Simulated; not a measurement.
# MgTl, PBEsol: a self-consistent calculation at fixed positions

Program: an electronic-structure code (development build), plane waves with its own PAW datasets. The cell is a known structure type with other elements put in, at an estimated volume. It was generated, and needn't be a real material.

## Input

Lengths are in Å, energies in eV and positions fractional. Keys for the starting density, mixing and convergence are left out.

```yaml
crystal:
  lattice:
    - [3.5954, 0.0, 0.0]
    - [0.0, 3.5954, 0.0]
    - [0.0, 0.0, 3.653519]
  atoms:
    - { symbol: Mg, position: [0.0, 0.0, 0.0] }
    - { symbol: Tl, position: [0.5, 0.5, 0.5] }
kpoints:
  mp_grid: { grid: [5, 5, 5], shift: [0.5, 0.5, 0.0] }
magnetization:
  spin_polarized: false
scf:
  occupations: { method: fermi_dirac, width: 0.0543 }
  lower_state_search: "off"
hamiltonian:
  pseudopotentials: { kind: paw }
  xc: pbesol
basis:
  ecutwfc: 420
```

## Result

- Free energy: -13207.8896 eV per cell, -6603.9448 eV per atom (its zero depends on the PAW datasets)
- Energy extrapolated to zero smearing: -13207.8807 eV per cell
- Valence electrons: 23
- k-points at the start of the run: 18
- Spin: not polarised

Electrons near each atom are the smooth valence density's integral over a sphere (radii in Å: Mg 1.40, Tl 1.40). The spheres may overlap, only waves up to 11 Å⁻¹ are summed, and the values aren't ionic charges.

| Atom | Electrons |
|---|---|
| Mg 1 | 8.80 |
| Tl 2 | 11.39 |

Long-wave Fourier components of the smooth valence density, as its integral over the cell times exp(-iG·r), in electrons:

| h k l | d, Å | Re | Im |
|---|---|---|---|
| 0 0 1 | 3.654 | -0.70 | 0.00 |
| 0 1 0 | 3.595 | -0.62 | 0.00 |
| 1 0 0 | 3.595 | -0.62 | 0.00 |
| 0 1 1 | 2.563 | 12.2 | 0.00 |
| 0 1 -1 | 2.563 | 12.2 | 0.00 |
| 1 0 1 | 2.563 | 12.2 | 0.00 |
| 1 0 -1 | 2.563 | 12.2 | 0.00 |
| 1 1 0 | 2.542 | 12.1 | 0.00 |
| 1 -1 0 | 2.542 | 12.1 | 0.00 |
| 1 1 1 | 2.087 | 1.83 | 0.00 |
| 1 1 -1 | 2.087 | 1.83 | 0.00 |
| 1 -1 1 | 2.087 | 1.83 | 0.00 |
| 1 -1 -1 | 2.087 | 1.83 | 0.00 |
| 0 0 2 | 1.827 | 8.56 | 0.00 |

This state isn't known to be the ground state.
